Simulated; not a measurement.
# CuCl2Ca2O2, r2SCAN: a self-consistent calculation at fixed positions

Program: an electronic-structure code (development build), plane waves with its own PAW datasets. The cell is disordered. It was generated, and needn't be a real material.

## Input

Lengths are in Å, energies in eV and positions fractional. Keys for the starting density, mixing and convergence are left out.

```yaml
crystal:
  lattice:
    - [4.253064, 0.314446, 0.312935]
    - [0.451701, 5.803457, -0.706853]
    - [-0.933785, 0.119939, 4.578601]
  atoms:
    - { symbol: Cu, position: [0.939135, 0.426871, 0.492445] }
    - { symbol: Cl, position: [0.778401, 0.211959, 0.860537] }
    - { symbol: Cl, position: [0.285222, 0.589807, 0.2142] }
    - { symbol: Ca, position: [0.209052, 0.8335, 0.741313] }
    - { symbol: Ca, position: [0.492903, 0.106654, 0.312422] }
    - { symbol: O, position: [0.215143, 0.324208, 0.902857] }
    - { symbol: O, position: [0.775787, 0.645064, 0.897243] }
kpoints:
  mp_grid: { grid: [4, 3, 4], shift: [0.5, 0.5, 0.0] }
magnetization:
  spin_polarized: false
scf:
  occupations: { method: methfessel_paxton, width: 0.1865 }
  lower_state_search: "off"
hamiltonian:
  pseudopotentials: { kind: paw }
  xc: r2scan
basis:
  ecutwfc: 500
```

## Result

- Free energy: -13576.8882 eV per cell, -1939.5555 eV per atom (its zero depends on the PAW datasets)
- Energy extrapolated to zero smearing: -13576.8854 eV per cell
- Valence electrons: 65
- k-points at the start of the run: 24
- Spin: not polarised

Electrons near each atom are the smooth valence density's integral over a sphere (radii in Å: Cu 1.40, Cl 1.28, Ca 1.40, O 0.95). The spheres may overlap, only waves up to 11 Å⁻¹ are summed, and the values aren't ionic charges.

| Atom | Electrons |
|---|---|
| Cu 1 | 18.36 |
| Cl 2 | 6.33 |
| Cl 3 | 6.32 |
| Ca 4 | 8.51 |
| Ca 5 | 8.44 |
| O 6 | 5.54 |
| O 7 | 5.51 |

Long-wave Fourier components of the smooth valence density, as the integral over the cell of the density times exp(-iG·r), in electrons:

| h k l | d, Å | Re | Im |
|---|---|---|---|
| 0 1 0 | 5.781 | -14.9 | -8.67 |
| 0 0 1 | 4.618 | -6.65 | 5.16 |
| 1 0 0 | 4.207 | 11.7 | -0.71 |
| 0 1 -1 | 3.782 | 11.7 | 4.99 |
| 1 1 0 | 3.631 | -11.2 | -7.46 |
| 0 1 1 | 3.456 | 3.63 | 6.11 |
| 1 0 -1 | 3.299 | -8.99 | -12.2 |
| 1 -1 0 | 3.211 | -21.4 | -2.24 |
| 1 1 -1 | 3.096 | 0.25 | 4.21 |
| 1 0 1 | 2.950 | -10.5 | 4.54 |
| 0 2 0 | 2.890 | 1.73 | 5.31 |
| 1 -1 -1 | 2.679 | 15.8 | -1.82 |
| 1 1 1 | 2.662 | 12.4 | 13.9 |
| 1 -1 1 | 2.595 | 20.7 | 4.38 |

This state isn't known to be the ground state.
